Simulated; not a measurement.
# Tl5SbI2O2, PBE: a self-consistent calculation at fixed positions

Program: an electronic-structure code (development build), plane waves with its own PAW datasets. The cell is a crystal's, with a point defect. It was generated, and needn't be a real material.

## Input

Lengths are in Å, energies in eV and positions fractional. Keys for the starting density, mixing and convergence are left out.

```yaml
crystal:
  lattice:
    - [3.535519, 6.00103, 0.031003]
    - [-3.553603, 6.011471, -0.086788]
    - [0.104824, -0.028662, 6.46284]
  atoms:
    - { symbol: Tl, position: [0.15933, 0.157371, 0.256888] }
    - { symbol: Tl, position: [0.848859, 0.30433, 0.744761] }
    - { symbol: Sb, position: [0.679563, 0.176237, 0.236477] }
    - { symbol: Tl, position: [0.851963, 0.833203, 0.762661] }
    - { symbol: Tl, position: [0.160881, 0.681813, 0.272593] }
    - { symbol: Tl, position: [0.318298, 0.844342, 0.740039] }
    - { symbol: I, position: [0.657079, 0.65966, 0.240963] }
    - { symbol: I, position: [0.329213, 0.32032, 0.753435] }
    - { symbol: O, position: [0.009535, 0.988474, 0.998929] }
    - { symbol: O, position: [0.003957, 0.977319, 0.498233] }
kpoints:
  mp_grid: { grid: [3, 3, 3], shift: [0.5, 0.5, 0.0] }
magnetization:
  spin_polarized: false
scf:
  occupations: { method: fermi_dirac }
  lower_state_search: "off"
hamiltonian:
  pseudopotentials: { kind: paw }
  xc: pbe
basis:
  ecutwfc: 420
```

## Result

- Free energy: -79864.5272 eV per cell, -7986.4527 eV per atom (its zero depends on the PAW datasets)
- Energy extrapolated to zero smearing: -79864.4632 eV per cell
- Valence electrons: 126
- k-points at the start of the run: 14
- Spin: not polarised

Electrons near each atom are the smooth valence density's integral over a sphere (radii in Å: Tl 1.40, Sb 1.40, I 1.40, O 0.95). The spheres may overlap, only waves up to 11 Å⁻¹ are summed, and the values aren't ionic charges.

| Atom | Electrons |
|---|---|
| Tl 1 | 11.21 |
| Tl 2 | 11.22 |
| Sb 3 | 12.79 |
| Tl 4 | 11.24 |
| Tl 5 | 11.25 |
| Tl 6 | 11.22 |
| I 7 | 15.04 |
| I 8 | 15.07 |
| O 9 | 5.51 |
| O 10 | 5.54 |

Long-wave Fourier components of the smooth valence density, as its integral over the cell times exp(-iG·r), in electrons:

| h k l | d, Å | Re | Im |
|---|---|---|---|
| 0 0 1 | 6.460 | 0.06 | -1.81 |
| 0 1 0 | 6.111 | 12.0 | -2.15 |
| 1 0 0 | 6.096 | 10.5 | -0.23 |
| 1 1 0 | 6.006 | 13.4 | 0.22 |
| 0 1 -1 | 4.514 | -5.87 | -3.15 |
| 1 0 1 | 4.487 | 8.62 | 6.31 |
| 1 1 -1 | 4.418 | 6.03 | 4.60 |
| 1 0 -1 | 4.382 | -11.3 | 0.48 |
| 1 1 1 | 4.379 | -8.39 | -3.65 |
| 0 1 1 | 4.368 | 6.62 | 0.58 |
| 1 -1 0 | 3.543 | 15.2 | -2.86 |
| 1 2 0 | 3.490 | 18.2 | 1.88 |
| 2 1 0 | 3.482 | 15.1 | 5.19 |
| 0 0 2 | 3.230 | -57.9 | 0.31 |

This state isn't known to be the ground state.
